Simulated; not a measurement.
# Ba3Y, a composed functional: a self-consistent calculation at fixed positions

Program: an electronic-structure code (development build), plane waves with its own PAW datasets. The cell is a known structure type with other elements put in, at an estimated volume. It was generated, and needn't be a real material.

## Input

Lengths are in Å, energies in eV and positions fractional. Keys for the starting density, mixing and convergence are left out.

```yaml
crystal:
  lattice:
    - [5.147967, 0.0, 0.0]
    - [0.0, 5.147967, 0.0]
    - [0.0, 0.0, 5.147967]
  atoms:
    - { symbol: Ba, position: [0.0, 0.5, 0.5] }
    - { symbol: Ba, position: [0.5, 0.0, 0.5] }
    - { symbol: Ba, position: [0.5, 0.5, 0.0] }
    - { symbol: "Y", position: [0.0, 0.0, 0.0] }
kpoints:
  mp_grid: { grid: [2, 2, 2], shift: [0, 0, 0] }
magnetization:
  spin_polarized: false
scf:
  occupations: { method: fermi_dirac, width: 0.1237 }
hamiltonian:
  pseudopotentials: { kind: paw }
  xc:
    exchange: pbe
    correlation: pbe
    exx: { coeff: 0.444, omega: 0.105 }
basis:
  ecutwfc: 420
```

## Result

The hybrid ran on the mesh above. Its free energy and density were then corrected to a 4×4×4 mesh, by adding the change that a PBE run showed between the two meshes.

- Free energy: -21723.7451 eV per cell, -5430.9363 eV per atom (its zero depends on the PAW datasets)
- Valence electrons: 41
- k-points at the start of the run: 4
- Spin: not polarised

Electrons near each atom are the smooth valence density's integral over a sphere (radii in Å: Ba 1.40, Y 1.40). The spheres may overlap, only waves up to 11 Å⁻¹ are summed, and the values aren't ionic charges.

| Atom | Electrons |
|---|---|
| Ba 1 | 7.49 |
| Ba 2 | 7.49 |
| Ba 3 | 7.49 |
| Y 4 | 8.77 |

Long-wave Fourier components of the smooth valence density, as its integral over the cell times exp(-iG·r), in electrons:

| h k l | d, Å | Re | Im |
|---|---|---|---|
| 0 0 1 | 5.148 | 1.59 | 0.00 |
| 0 1 0 | 5.148 | 1.59 | 0.00 |
| 1 0 0 | 5.148 | 1.59 | 0.00 |
| 0 1 1 | 3.640 | 1.57 | 0.00 |
| 0 1 -1 | 3.640 | 1.57 | 0.00 |
| 1 0 1 | 3.640 | 1.57 | 0.00 |
| 1 0 -1 | 3.640 | 1.57 | 0.00 |
| 1 1 0 | 3.640 | 1.57 | 0.00 |
| 1 -1 0 | 3.640 | 1.57 | 0.00 |
| 1 1 1 | 2.972 | 14.7 | 0.00 |
| 1 1 -1 | 2.972 | 14.7 | 0.00 |
| 1 -1 1 | 2.972 | 14.7 | 0.00 |
| 1 -1 -1 | 2.972 | 14.7 | 0.00 |
| 0 0 2 | 2.574 | 11.7 | 0.00 |

This state isn't known to be the ground state.
